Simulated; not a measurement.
# O6Bi2Ag2, a composed functional: a self-consistent calculation at fixed positions

Program: an electronic-structure code (development build), plane waves with its own PAW datasets. The cell is strained, with displaced atoms. It was generated, and needn't be a real material.

## Input

Lengths are in Å, energies in eV and positions fractional. Keys for the starting density, mixing and convergence are left out.

```yaml
crystal:
  lattice:
    - [5.610794, -0.047279, -0.033783]
    - [-2.846342, 4.779345, 0.105378]
    - [-0.004879, -3.073152, 5.263667]
  atoms:
    - { symbol: O, position: [0.543048, 0.486466, 0.785468] }
    - { symbol: O, position: [0.289915, 0.823557, 0.767631] }
    - { symbol: O, position: [0.950018, 0.267375, 0.786456] }
    - { symbol: O, position: [0.465628, 0.518742, 0.22673] }
    - { symbol: O, position: [0.686078, 0.150736, 0.208627] }
    - { symbol: O, position: [0.057502, 0.752871, 0.22751] }
    - { symbol: Bi, position: [0.34065, 0.686631, 0.024444] }
    - { symbol: Bi, position: [0.653702, 0.330663, 0.98956] }
    - { symbol: Ag, position: [0.114092, 0.256795, 0.383452] }
    - { symbol: Ag, position: [0.848869, 0.723482, 0.593855] }
kpoints:
  mp_grid: { grid: [2, 3, 2], shift: [0, 0, 0] }
magnetization:
  spin_polarized: false
scf:
  occupations: { method: fermi_dirac }
hamiltonian:
  pseudopotentials: { kind: paw }
  xc:
    exchange: pbe
    correlation: pbe
    exx: [{ coeff: 0.178, omega: 0.597 }, { coeff: 0.127 }]
basis:
  ecutwfc: 420
```

## Result

The hybrid ran on the mesh above. Its free energy and density were then corrected to a 4×4×4 mesh, by adding the change that a PBE run showed between the two meshes.

- Free energy: -43373.3194 eV per cell, -4337.3319 eV per atom (its zero depends on the PAW datasets)
- Valence electrons: 104
- k-points at the start of the run: 8
- Spin: not polarised

Electrons near each atom are the smooth valence density's integral over a sphere (radii in Å: O 0.95, Bi 1.40, Ag 1.40). The spheres may overlap, only waves up to 11 Å⁻¹ are summed, and the values aren't ionic charges.

| Atom | Electrons |
|---|---|
| O 1 | 5.70 |
| O 2 | 5.65 |
| O 3 | 5.67 |
| O 4 | 5.71 |
| O 5 | 5.75 |
| O 6 | 5.68 |
| Bi 7 | 13.26 |
| Bi 8 | 13.26 |
| Ag 9 | 17.91 |
| Ag 10 | 17.89 |

Long-wave Fourier components of the smooth valence density, as its integral over the cell times exp(-iG·r), in electrons:

| h k l | d, Å | Re | Im |
|---|---|---|---|
| 0 0 1 | 5.320 | 3.22 | -2.83 |
| 1 -1 0 | 4.693 | 5.61 | 0.14 |
| 1 0 0 | 4.604 | 5.39 | 2.00 |
| 0 1 -1 | 4.510 | 6.70 | 0.12 |
| 0 1 0 | 4.151 | -17.5 | 0.92 |
| 1 -1 1 | 4.103 | -14.9 | -0.71 |
| 1 0 -1 | 4.095 | -16.0 | -0.54 |
| 1 -1 -1 | 3.130 | -32.6 | 0.24 |
| 1 0 1 | 3.080 | -32.5 | -2.95 |
| 0 1 -2 | 3.002 | -31.1 | 2.23 |
| 2 -1 0 | 2.805 | 26.3 | 5.65 |
| 1 -2 1 | 2.779 | 28.0 | 3.08 |
| 1 1 -1 | 2.739 | 25.2 | 2.55 |
| 0 1 1 | 2.696 | -15.7 | -2.95 |

This state isn't known to be the ground state.
